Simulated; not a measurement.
# Ti2Se2S2, HSE06: a self-consistent calculation at fixed positions

Program: an electronic-structure code (development build), plane waves with its own PAW datasets. The cell is a known structure type with other elements put in, then strained and with its atoms displaced. It was generated, and needn't be a real material.

## Input

Lengths are in Å, energies in eV and positions fractional. Keys for the starting density, mixing and convergence are left out.

```yaml
crystal:
  lattice:
    - [-0.042426, 0.012301, 4.958346]
    - [3.571236, 0.048041, -0.03087]
    - [1.889834, 6.306122, -2.479145]
  atoms:
    - { symbol: Ti, position: [0.614039, 0.887748, 0.231971], spin: 1.0 }
    - { symbol: Ti, position: [0.381354, 0.132406, 0.739677], spin: 1.0 }
    - { symbol: Se, position: [0.214688, 0.486929, 0.004905] }
    - { symbol: Se, position: [0.770822, 0.502023, 0.003836] }
    - { symbol: S, position: [0.222158, 0.794784, 0.418664] }
    - { symbol: S, position: [0.793145, 0.214062, 0.583159] }
kpoints:
  mp_grid: { grid: [2, 3, 2], shift: [0, 0, 0] }
magnetization:
  spin_polarized: true
scf:
  occupations: { method: fermi_dirac }
hamiltonian:
  pseudopotentials: { kind: paw }
  xc: hse06
basis:
  ecutwfc: 420
```

## Result

The hybrid ran on the mesh above. Its free energy and density were then corrected to a 4×5×3 mesh, by adding the change that a PBE run showed between the two meshes.

- Free energy: -17748.8382 eV per cell, -2958.1397 eV per atom (its zero depends on the PAW datasets)
- Valence electrons: 68
- k-points at the start of the run: 8
- Spin: collinear
- Total spin moment of the cell: about 0.3 μB

Electrons near each atom are the smooth valence density's integral over a sphere (radii in Å: Ti 1.40, Se 1.40, S 1.32). The spheres may overlap, only waves up to 11 Å⁻¹ are summed, and the values aren't ionic charges. The spin moments are the program's own, from other spheres that don't overlap.

| Atom | Electrons | Spin moment, μB |
|---|---|---|
| Ti 1 | 10.64 | 0.29 |
| Ti 2 | 10.56 | 0.07 |
| Se 3 | 15.32 | -0.01 |
| Se 4 | 15.38 | -0.01 |
| S 5 | 5.25 | -0.03 |
| S 6 | 5.24 | -0.04 |

Long-wave Fourier components of the smooth valence density, as its integral over the cell times exp(-iG·r), in electrons:

| h k l | d, Å | Re | Im |
|---|---|---|---|
| 0 0 1 | 6.287 | 20.5 | -0.70 |
| 1 0 0 | 4.620 | -7.35 | -0.06 |
| 1 0 -1 | 4.604 | -5.53 | 1.15 |
| 0 1 1 | 3.458 | -10.5 | 0.04 |
| 0 1 0 | 3.410 | -10.5 | -1.56 |
| 1 0 1 | 3.209 | 9.48 | 1.32 |
| 1 0 -2 | 3.192 | 10.2 | -1.21 |
| 0 0 2 | 3.143 | 10.7 | -3.94 |
| 1 -1 -1 | 2.921 | -11.8 | -0.03 |
| 1 1 0 | 2.873 | -13.7 | -0.05 |
| 0 1 2 | 2.754 | -32.5 | -0.54 |
| 0 1 -1 | 2.683 | -31.5 | 0.17 |
| 1 -1 -2 | 2.668 | -5.88 | -0.19 |
| 1 1 1 | 2.638 | -8.67 | 0.04 |

This state isn't known to be the ground state. A hybrid can settle in a wrong state on a partly filled d or f shell, so these values are doubtful.
